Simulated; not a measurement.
# NiRuN4S8K2, r2SCAN: a self-consistent calculation at fixed positions

Program: an electronic-structure code (development build), plane waves with its own PAW datasets. The cell is a crystal's, with a point defect. It was generated, and needn't be a real material.

## Input

Lengths are in Å, energies in eV and positions fractional. Keys for the starting density, mixing and convergence are left out.

```yaml
crystal:
  lattice:
    - [3.629787, -0.072072, -0.008601]
    - [1.938106, -6.399884, -0.009345]
    - [0.030452, -0.010447, -13.670265]
  atoms:
    - { symbol: Ni, position: [0.110762, 0.716465, 0.512857] }
    - { symbol: Ru, position: [0.861893, 0.25767, 0.015715] }
    - { symbol: "N", position: [0.422217, 0.22876, 0.819105] }
    - { symbol: "N", position: [0.598694, 0.773433, 0.328025] }
    - { symbol: S, position: [0.243478, 0.507523, 0.36776] }
    - { symbol: S, position: [0.697561, 0.514286, 0.868291] }
    - { symbol: S, position: [0.246185, 0.43473, 0.637558] }
    - { symbol: S, position: [0.755641, 0.529906, 0.133216] }
    - { symbol: "N", position: [0.613329, 0.737946, 0.710277] }
    - { symbol: "N", position: [0.331435, 0.316076, 0.207168] }
    - { symbol: S, position: [0.012042, 0.988162, 0.78394] }
    - { symbol: S, position: [0.958827, 0.056971, 0.2769] }
    - { symbol: K, position: [0.131007, 0.763238, 0.99019] }
    - { symbol: K, position: [0.868503, 0.23234, 0.499561] }
    - { symbol: S, position: [0.416678, 0.127047, 0.993511] }
    - { symbol: S, position: [0.605553, 0.839848, 0.521264] }
kpoints:
  mp_grid: { grid: [5, 3, 2], shift: [0.0, 0.0, 0.5] }
magnetization:
  spin_polarized: false
scf:
  occupations: { method: fermi_dirac }
  lower_state_search: "off"
hamiltonian:
  pseudopotentials: { kind: paw }
  xc: r2scan
total_charge: 1
basis:
  ecutwfc: 500
```

## Result

- Free energy: -23589.1014 eV per cell, -1474.3188 eV per atom (its zero depends on the PAW datasets)
- Energy extrapolated to zero smearing: -23588.9327 eV per cell
- Valence electrons: 119
- k-points at the start of the run: 15
- Spin: not polarised

Electrons near each atom are the smooth valence density's integral over a sphere (radii in Å: Ni 1.38, Ru 1.40, N 1.02, S 1.32, K 1.40). The spheres may overlap, only waves up to 11 Å⁻¹ are summed, and the values aren't ionic charges.

| Atom | Electrons |
|---|---|
| Ni 1 | 18.34 |
| Ru 2 | 15.69 |
| N 3 | 4.15 |
| N 4 | 4.07 |
| S 5 | 4.88 |
| S 6 | 4.93 |
| S 7 | 4.89 |
| S 8 | 5.02 |
| N 9 | 4.07 |
| N 10 | 4.11 |
| S 11 | 4.79 |
| S 12 | 4.76 |
| K 13 | 7.94 |
| K 14 | 7.90 |
| S 15 | 6.11 |
| S 16 | 5.96 |

Long-wave Fourier components of the smooth valence density, as its integral over the cell times exp(-iG·r), in electrons:

| h k l | d, Å | Re | Im |
|---|---|---|---|
| 0 0 1 | 13.670 | -1.94 | 1.60 |
| 0 0 2 | 6.835 | 30.8 | 1.13 |
| 0 1 0 | 6.360 | -7.25 | 1.59 |
| 0 1 1 | 5.770 | -1.03 | -24.1 |
| 0 1 -1 | 5.763 | 6.70 | -28.0 |
| 0 1 2 | 4.660 | -3.19 | 9.27 |
| 0 1 -2 | 4.653 | -1.28 | -0.49 |
| 0 0 3 | 4.557 | -3.27 | 2.68 |
| 0 1 3 | 3.707 | 0.62 | -8.61 |
| 0 1 -3 | 3.702 | 6.35 | -8.53 |
| 1 1 0 | 3.525 | 13.9 | 5.16 |
| 1 0 0 | 3.453 | 15.6 | -0.61 |
| 0 0 4 | 3.417 | 34.2 | -12.5 |
| 1 1 1 | 3.417 | 0.71 | -15.4 |

This state isn't known to be the ground state.
